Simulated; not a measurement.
# LiCr2O6Cl, PBE +U: a self-consistent calculation at fixed positions

Program: an electronic-structure code (development build), plane waves with its own PAW datasets. The cell is a known structure type with other elements put in, at an estimated volume. It was generated, and needn't be a real material.

## Input

Lengths are in Å, energies in eV and positions fractional. Keys for the starting density, mixing and convergence are left out.

```yaml
crystal:
  lattice:
    - [5.081859, 0.0, 0.0]
    - [-2.54093, 4.401023, 0.0]
    - [0.0, 0.0, 7.131192]
  atoms:
    - { symbol: Li, position: [0.0, 0.0, 0.0] }
    - { symbol: Cr, position: [0.3333, 0.6667, 0.0], spin: -3.0 }
    - { symbol: Cr, position: [0.6667, 0.3333, 0.0], spin: 3.0 }
    - { symbol: O, position: [0.0, 0.63615, 0.1334] }
    - { symbol: O, position: [0.36385, 0.36385, 0.1334] }
    - { symbol: O, position: [0.63615, 0.0, 0.1334] }
    - { symbol: O, position: [0.36385, 0.0, 0.8666] }
    - { symbol: O, position: [0.63615, 0.63615, 0.8666] }
    - { symbol: O, position: [0.0, 0.36385, 0.8666] }
    - { symbol: Cl, position: [0.0, 0.0, 0.5] }
kpoints:
  mp_grid: { grid: [4, 4, 3], shift: [0.0, 0.0, 0.5] }
magnetization:
  spin_polarized: true
scf:
  occupations: { method: fermi_dirac, width: 0.0341 }
hamiltonian:
  pseudopotentials: { kind: paw }
  xc: pbe
  hubbard:
    projectors: atomic
    sites: [{ species: Cr, l: d, u_eff: 6.79 }]
    double_counting: amf
total_charge: -1
basis:
  ecutwfc: 420
```

## Result

- Free energy: -11440.7462 eV per cell, -1144.0746 eV per atom (its zero depends on the PAW datasets)
- Energy extrapolated to zero smearing: -11440.7354 eV per cell
- Valence electrons: 75
- k-points at the start of the run: 17
- Spin: collinear
- Total spin moment of the cell: about -1.0 μB

Electrons near each atom are the smooth valence density's integral over a sphere (radii in Å: Li 1.40, Cr 1.40, O 0.95, Cl 1.28). The spheres may overlap, only waves up to 11 Å⁻¹ are summed, and the values aren't ionic charges. The spin moments are the program's own, from other spheres that don't overlap.

| Atom | Electrons | Spin moment, μB |
|---|---|---|
| Li 1 | 3.49 | 0.00 |
| Cr 2 | 15.02 | -0.07 |
| Cr 3 | 15.02 | -0.07 |
| O 4 | 5.66 | -0.08 |
| O 5 | 5.65 | 0.05 |
| O 6 | 5.66 | -0.08 |
| O 7 | 5.66 | -0.08 |
| O 8 | 5.65 | 0.05 |
| O 9 | 5.66 | -0.08 |
| Cl 10 | 5.98 | -0.54 |

Long-wave Fourier components of the smooth valence density, as its integral over the cell times exp(-iG·r), in electrons:

| h k l | d, Å | Re | Im |
|---|---|---|---|
| 0 0 1 | 7.131 | 44.6 | 0.00 |
| 0 1 0 | 4.401 | -7.05 | 0.00 |
| 1 0 0 | 4.401 | -7.05 | 0.00 |
| 1 -1 0 | 4.401 | -7.07 | 0.00 |
| 0 1 1 | 3.745 | -14.8 | 0.00 |
| 0 1 -1 | 3.745 | -14.8 | 0.00 |
| 1 0 1 | 3.745 | -14.8 | 0.00 |
| 1 0 -1 | 3.745 | -14.8 | 0.00 |
| 1 -1 1 | 3.745 | -14.8 | 0.00 |
| 1 -1 -1 | 3.745 | -14.8 | 0.00 |
| 0 0 2 | 3.566 | 23.5 | 0.00 |
| 0 1 2 | 2.771 | -3.52 | 0.00 |
| 0 1 -2 | 2.771 | -3.59 | 0.00 |
| 1 0 2 | 2.771 | -3.52 | 0.00 |

This state isn't known to be the ground state.
